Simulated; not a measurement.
# TbTe, a composed functional: a self-consistent calculation at fixed positions

Program: an electronic-structure code (development build), plane waves with its own PAW datasets. The cell is a known structure type with other elements put in, at an estimated volume. It was generated, and needn't be a real material.

## Input

Lengths are in Å, energies in eV and positions fractional. Keys for the starting density, mixing and convergence are left out.

```yaml
crystal:
  lattice:
    - [3.785774, 0.0, 0.0]
    - [0.0, 3.785774, 0.0]
    - [0.0, 0.0, 3.785774]
  atoms:
    - { symbol: Tb, position: [0.0, 0.0, 0.0], spin: 6.0 }
    - { symbol: Te, position: [0.5, 0.5, 0.5], spin: 0.0 }
kpoints:
  mp_grid: { grid: [3, 3, 3], shift: [0, 0, 0] }
magnetization:
  spin_polarized: true
scf:
  occupations: { method: fermi_dirac }
hamiltonian:
  pseudopotentials: { kind: paw }
  xc: { exchange: pbe, correlation: pbe, exx: { coeff: 0.072 } }
basis:
  ecutwfc: 420
```

## Result

The hybrid ran on the mesh above. Its free energy and density were then corrected to a 5×5×5 mesh, by adding the change that a PBE run showed between the two meshes.

- Free energy: -16927.1548 eV per cell, -8463.5774 eV per atom (its zero depends on the PAW datasets)
- Valence electrons: 35
- Spin: collinear
- Total spin moment of the cell: about 6.3 μB

Electrons near each atom are the smooth valence density's integral over a sphere (radii in Å: Tb 1.40, Te 1.40). The spheres may overlap, only waves up to 11 Å⁻¹ are summed, and the values aren't ionic charges. The spin moments are the program's own, from other spheres that don't overlap.

| Atom | Electrons | Spin moment, μB |
|---|---|---|
| Tb 1 | 16.72 | 6.18 |
| Te 2 | 14.24 | -0.02 |

Long-wave Fourier components of the smooth valence density, as its integral over the cell times exp(-iG·r), in electrons:

| h k l | d, Å | Re | Im |
|---|---|---|---|
| 0 0 1 | 3.786 | 2.17 | 0.00 |
| 0 1 0 | 3.786 | 2.18 | 0.00 |
| 1 0 0 | 3.786 | 2.18 | 0.00 |
| 0 1 1 | 2.677 | 18.9 | 0.00 |
| 0 1 -1 | 2.677 | 18.9 | 0.00 |
| 1 0 1 | 2.677 | 18.9 | 0.00 |
| 1 0 -1 | 2.677 | 18.9 | 0.00 |
| 1 1 0 | 2.677 | 18.9 | 0.00 |
| 1 -1 0 | 2.677 | 18.9 | 0.00 |
| 1 1 1 | 2.186 | 1.90 | 0.00 |
| 1 1 -1 | 2.186 | 1.90 | 0.00 |
| 1 -1 1 | 2.186 | 1.90 | 0.00 |
| 1 -1 -1 | 2.186 | 1.90 | 0.00 |
| 0 0 2 | 1.893 | 12.5 | 0.00 |

This state isn't known to be the ground state. An open f shell has many self-consistent states, and a run often ends in a higher one.
